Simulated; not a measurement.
# Au2Sr2Se2, a composed functional: a self-consistent calculation at fixed positions

Program: an electronic-structure code (development build), plane waves with its own PAW datasets. The cell is a known structure type with other elements put in, then strained and with its atoms displaced. It was generated, and needn't be a real material.

## Input

Lengths are in Å, energies in eV and positions fractional. Keys for the starting density, mixing and convergence are left out.

```yaml
crystal:
  lattice:
    - [2.320191, 3.985452, 0.025558]
    - [-2.336281, 3.994742, 0.052022]
    - [-0.049257, 0.083369, 8.770956]
  atoms:
    - { symbol: Au, position: [0.001416, 0.995284, 0.995572] }
    - { symbol: Au, position: [0.003839, 0.998902, 0.503453] }
    - { symbol: Sr, position: [0.325502, 0.332571, 0.253069] }
    - { symbol: Sr, position: [0.673366, 0.662723, 0.750801] }
    - { symbol: Se, position: [0.346064, 0.324346, 0.747395] }
    - { symbol: Se, position: [0.663837, 0.671761, 0.248446] }
kpoints:
  mp_grid: { grid: [5, 5, 2], shift: [0.5, 0.5, 0.0] }
magnetization:
  spin_polarized: false
scf:
  occupations: { method: fermi_dirac, width: 0.0613 }
  lower_state_search: "off"
hamiltonian:
  pseudopotentials: { kind: paw }
  xc: { exchange: b88, correlation: lyp }
basis:
  ecutwfc: 420
```

## Result

- Free energy: -44429.1911 eV per cell, -7404.8652 eV per atom (its zero depends on the PAW datasets)
- Energy extrapolated to zero smearing: -44429.1675 eV per cell
- Valence electrons: 90
- k-points at the start of the run: 26
- Spin: not polarised

Electrons near each atom are the smooth valence density's integral over a sphere (radii in Å: Au 1.40, Sr 1.40, Se 1.40). The spheres may overlap, only waves up to 11 Å⁻¹ are summed, and the values aren't ionic charges.

| Atom | Electrons |
|---|---|
| Au 1 | 17.69 |
| Au 2 | 17.69 |
| Sr 3 | 8.23 |
| Sr 4 | 8.23 |
| Se 5 | 15.12 |
| Se 6 | 15.12 |

Long-wave Fourier components of the smooth valence density, as its integral over the cell times exp(-iG·r), in electrons:

| h k l | d, Å | Re | Im |
|---|---|---|---|
| 0 0 1 | 8.769 | -0.23 | 0.88 |
| 0 0 2 | 4.385 | -9.74 | -0.18 |
| 0 1 0 | 4.028 | 10.8 | 0.30 |
| 1 0 0 | 4.015 | 9.32 | -0.06 |
| 1 1 0 | 3.990 | 9.59 | 0.16 |
| 0 1 1 | 3.688 | 12.0 | 1.52 |
| 1 1 1 | 3.658 | -11.6 | 1.39 |
| 1 0 -1 | 3.651 | -10.4 | 0.60 |
| 1 0 1 | 3.650 | 10.6 | 0.60 |
| 0 1 -1 | 3.634 | -11.9 | -0.08 |
| 1 1 -1 | 3.605 | 11.7 | -1.13 |
| 0 1 2 | 2.996 | 38.3 | 0.91 |
| 1 1 2 | 2.979 | 39.1 | 0.23 |
| 1 0 -2 | 2.961 | 39.2 | -1.10 |

This state isn't known to be the ground state.
